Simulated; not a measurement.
# RhMn3N, a composed functional: a self-consistent calculation at fixed positions

Program: an electronic-structure code (development build), plane waves with its own PAW datasets. The cell is strained, with displaced atoms. It was generated, and needn't be a real material.

## Input

Lengths are in Å, energies in eV and positions fractional. Keys for the starting density, mixing and convergence are left out.

```yaml
crystal:
  lattice:
    - [3.879934, -0.00333, -0.021165]
    - [-0.00333, 3.827319, -0.003218]
    - [-0.021165, -0.003218, 3.734775]
  atoms:
    - { symbol: Rh, position: [0.012657, 0.992787, 9.7e-05], spin: 1.0 }
    - { symbol: Mn, position: [0.99209, 0.50588, 0.513309], spin: 4.5 }
    - { symbol: Mn, position: [0.476425, 0.989813, 0.501705], spin: 4.5 }
    - { symbol: Mn, position: [0.498909, 0.504265, 0.990938], spin: 4.5 }
    - { symbol: "N", position: [0.493887, 0.488447, 0.507721] }
kpoints:
  mp_grid: { grid: [5, 5, 5], shift: [0, 0, 0] }
magnetization:
  spin_polarized: true
scf:
  occupations: { method: fermi_dirac, width: 0.0775 }
hamiltonian:
  pseudopotentials: { kind: paw }
  xc:
    exchange: hjs_pbesol
    correlation: pbesol
    exx: { coeff: 0.228, omega: 0.264 }
basis:
  ecutwfc: 420
```

## Result

- Free energy: -18365.2398 eV per cell, -3673.0480 eV per atom (its zero depends on the PAW datasets)
- Energy extrapolated to zero smearing: -18365.2271 eV per cell
- Valence electrons: 67
- k-points at the start of the run: 63
- Spin: collinear
- Total spin moment of the cell: about 4.1 μB

Electrons near each atom are the smooth valence density's integral over a sphere (radii in Å: Rh 1.40, Mn 1.40, N 1.02). The spheres may overlap, only waves up to 11 Å⁻¹ are summed, and the values aren't ionic charges. The spin moments are the program's own, from other spheres that don't overlap.

| Atom | Electrons | Spin moment, μB |
|---|---|---|
| Rh 1 | 16.55 | 0.28 |
| Mn 2 | 15.07 | 3.26 |
| Mn 3 | 15.16 | 3.19 |
| Mn 4 | 15.33 | -2.96 |
| N 5 | 5.40 | -0.04 |

Long-wave Fourier components of the smooth valence density, as its integral over the cell times exp(-iG·r), in electrons:

| h k l | d, Å | Re | Im |
|---|---|---|---|
| 1 0 0 | 3.880 | -2.80 | -2.43 |
| 0 1 0 | 3.827 | -2.89 | 1.81 |
| 0 0 1 | 3.735 | -2.87 | 1.95 |
| 1 -1 0 | 2.727 | 3.21 | -2.70 |
| 1 1 0 | 2.722 | 3.41 | -2.36 |
| 1 0 -1 | 2.706 | 3.12 | 0.23 |
| 1 0 1 | 2.676 | 3.03 | 0.21 |
| 0 1 -1 | 2.675 | 3.14 | 1.37 |
| 0 1 1 | 2.671 | 3.05 | -1.45 |
| 1 1 -1 | 2.209 | 29.6 | 1.32 |
| 1 -1 -1 | 2.209 | 29.6 | 0.99 |
| 1 -1 1 | 2.196 | 29.6 | 0.62 |
| 1 1 1 | 2.191 | 29.4 | 0.95 |
| 2 0 0 | 1.940 | 29.7 | 2.08 |

This state isn't known to be the ground state.
